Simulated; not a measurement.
# NbO3Sr, r2SCAN +U: a self-consistent calculation at fixed positions

Program: an electronic-structure code (development build), plane waves with its own PAW datasets. The cell is a known structure type with other elements put in, at an estimated volume. It was generated, and needn't be a real material.

## Input

Lengths are in Å, energies in eV and positions fractional. Keys for the starting density, mixing and convergence are left out.

```yaml
crystal:
  lattice:
    - [4.1436996, 0.0, 0.0]
    - [0.0, 4.1436996, 0.0]
    - [0.0, 0.0, 4.1436996]
  atoms:
    - { symbol: Nb, position: [0.0, 0.0, 0.0], spin: 1.0 }
    - { symbol: O, position: [0.5, 0.0, 0.0] }
    - { symbol: O, position: [0.0, 0.5, 0.0] }
    - { symbol: O, position: [0.0, 0.0, 0.5] }
    - { symbol: Sr, position: [0.5, 0.5, 0.5] }
kpoints:
  mp_grid: { grid: [4, 4, 4], shift: [0.0, 0.0, 0.0] }
magnetization:
  spin_polarized: true
scf:
  occupations: { method: fermi_dirac }
hamiltonian:
  pseudopotentials: { kind: paw }
  xc: r2scan
  hubbard:
    projectors: all-electron-ortho-atomic
    sites: [{ species: Nb, l: d, u_eff: 1.52 }]
basis:
  ecutwfc: 500
```

## Result

- Free energy: -9830.2276 eV per cell, -1966.0455 eV per atom (its zero depends on the PAW datasets)
- Energy extrapolated to zero smearing: -9830.2058 eV per cell
- Valence electrons: 41
- k-points at the start of the run: 10
- Spin: collinear
- Total spin moment of the cell: about 0.8 μB

Electrons near each atom are the smooth valence density's integral over a sphere (radii in Å: Nb 1.40, O 0.95, Sr 1.40). The spheres may overlap, only waves up to 11 Å⁻¹ are summed, and the values aren't ionic charges. The spin moments are the program's own, from other spheres that don't overlap.

| Atom | Electrons | Spin moment, μB |
|---|---|---|
| Nb 1 | 11.62 | 0.41 |
| O 2 | 5.74 | -0.01 |
| O 3 | 5.74 | -0.01 |
| O 4 | 5.74 | -0.01 |
| Sr 5 | 7.94 | 0.00 |

Eigenvalues of the Hubbard occupation matrices (spin up; spin down):

- Nb 1 4d: 0.31 0.31 0.50 0.50 0.50; 0.23 0.23 0.23 0.30 0.30

Long-wave Fourier components of the smooth valence density, as its integral over the cell times exp(-iG·r), in electrons:

| h k l | d, Å | Re | Im |
|---|---|---|---|
| 0 0 1 | 4.144 | 7.79 | 0.00 |
| 0 1 0 | 4.144 | 7.79 | 0.00 |
| 1 0 0 | 4.144 | 7.79 | 0.00 |
| 0 1 1 | 2.930 | 6.47 | 0.00 |
| 0 1 -1 | 2.930 | 6.47 | 0.00 |
| 1 0 1 | 2.930 | 6.47 | 0.00 |
| 1 0 -1 | 2.930 | 6.47 | 0.00 |
| 1 1 0 | 2.930 | 6.47 | 0.00 |
| 1 -1 0 | 2.930 | 6.47 | 0.00 |
| 1 1 1 | 2.392 | -9.66 | 0.00 |
| 1 1 -1 | 2.392 | -9.66 | 0.00 |
| 1 -1 1 | 2.392 | -9.66 | 0.00 |
| 1 -1 -1 | 2.392 | -9.66 | 0.00 |
| 0 0 2 | 2.072 | 16.0 | 0.00 |

This state isn't known to be the ground state.
